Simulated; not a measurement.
# Sr2N4H8, a composed functional: a self-consistent calculation at fixed positions

Program: an electronic-structure code (development build), plane waves with its own PAW datasets. The cell is strained, with displaced atoms. It was generated, and needn't be a real material.

## Input

Lengths are in Å, energies in eV and positions fractional. Keys for the starting density, mixing and convergence are left out.

```yaml
crystal:
  lattice:
    - [-0.014627, 5.316676, 0.05117]
    - [5.335496, -0.014627, 0.036555]
    - [2.623853, 2.599817, -5.402081]
  atoms:
    - { symbol: Sr, position: [0.007961, 0.004271, 0.988415] }
    - { symbol: Sr, position: [0.758389, 0.268437, 0.482963] }
    - { symbol: "N", position: [0.241583, 0.236865, 0.524502] }
    - { symbol: "N", position: [0.998626, 0.484557, 0.019389] }
    - { symbol: "N", position: [0.509942, 0.999002, 0.983137] }
    - { symbol: "N", position: [0.760826, 0.753332, 0.484719] }
    - { symbol: H, position: [0.867576, 0.701964, 0.601837] }
    - { symbol: H, position: [0.451499, 0.791013, 0.095862] }
    - { symbol: H, position: [0.530194, 0.691469, 0.605968] }
    - { symbol: H, position: [0.446267, 0.100787, 0.109956] }
    - { symbol: H, position: [0.883319, 0.560336, 0.897395] }
    - { symbol: H, position: [0.306598, 0.143839, 0.397274] }
    - { symbol: H, position: [0.217675, 0.541902, 0.898766] }
    - { symbol: H, position: [0.292853, 0.463354, 0.403146] }
kpoints:
  mp_grid: { grid: [4, 4, 4], shift: [0.0, 0.5, 0.0] }
magnetization:
  spin_polarized: false
scf:
  occupations: { method: fermi_dirac }
  lower_state_search: "off"
hamiltonian:
  pseudopotentials: { kind: paw }
  xc: { exchange: pbe, correlation: lyp }
basis:
  ecutwfc: 420
```

## Result

- Free energy: -8758.5304 eV per cell, -625.6093 eV per atom (its zero depends on the PAW datasets)
- Energy extrapolated to zero smearing: -8758.5304 eV per cell
- Valence electrons: 48
- k-points at the start of the run: 32
- Spin: not polarised

Electrons near each atom are the smooth valence density's integral over a sphere (radii in Å: Sr 1.40, N 1.02, H 0.66). The spheres may overlap, only waves up to 11 Å⁻¹ are summed, and the values aren't ionic charges.

| Atom | Electrons |
|---|---|
| Sr 1 | 8.10 |
| Sr 2 | 8.10 |
| N 3 | 5.12 |
| N 4 | 5.09 |
| N 5 | 5.16 |
| N 6 | 5.09 |
| H 7 | 0.88 |
| H 8 | 0.97 |
| H 9 | 0.80 |
| H 10 | 0.83 |
| H 11 | 0.79 |
| H 12 | 0.88 |
| H 13 | 0.87 |
| H 14 | 0.83 |

Long-wave Fourier components of the smooth valence density, as its integral over the cell times exp(-iG·r), in electrons:

| h k l | d, Å | Re | Im |
|---|---|---|---|
| 0 0 1 | 5.445 | 0.04 | -0.02 |
| 0 1 0 | 4.817 | 5.43 | -6.22 |
| 1 0 0 | 4.813 | 6.59 | 5.64 |
| 0 1 1 | 4.765 | 6.42 | 6.62 |
| 1 0 1 | 4.742 | 6.53 | -6.20 |
| 1 -1 0 | 3.776 | 0.04 | -0.15 |
| 1 1 1 | 3.755 | -0.05 | 0.13 |
| 1 1 0 | 3.125 | -6.93 | -1.50 |
| 1 -1 -1 | 3.109 | -6.67 | -0.18 |
| 1 -1 1 | 3.097 | -6.73 | 2.31 |
| 1 1 2 | 3.058 | -6.63 | 0.68 |
| 1 0 -1 | 3.025 | 3.69 | -5.24 |
| 0 1 -1 | 3.020 | 5.75 | 4.18 |
| 0 1 2 | 2.982 | 4.72 | -3.86 |

This state isn't known to be the ground state.
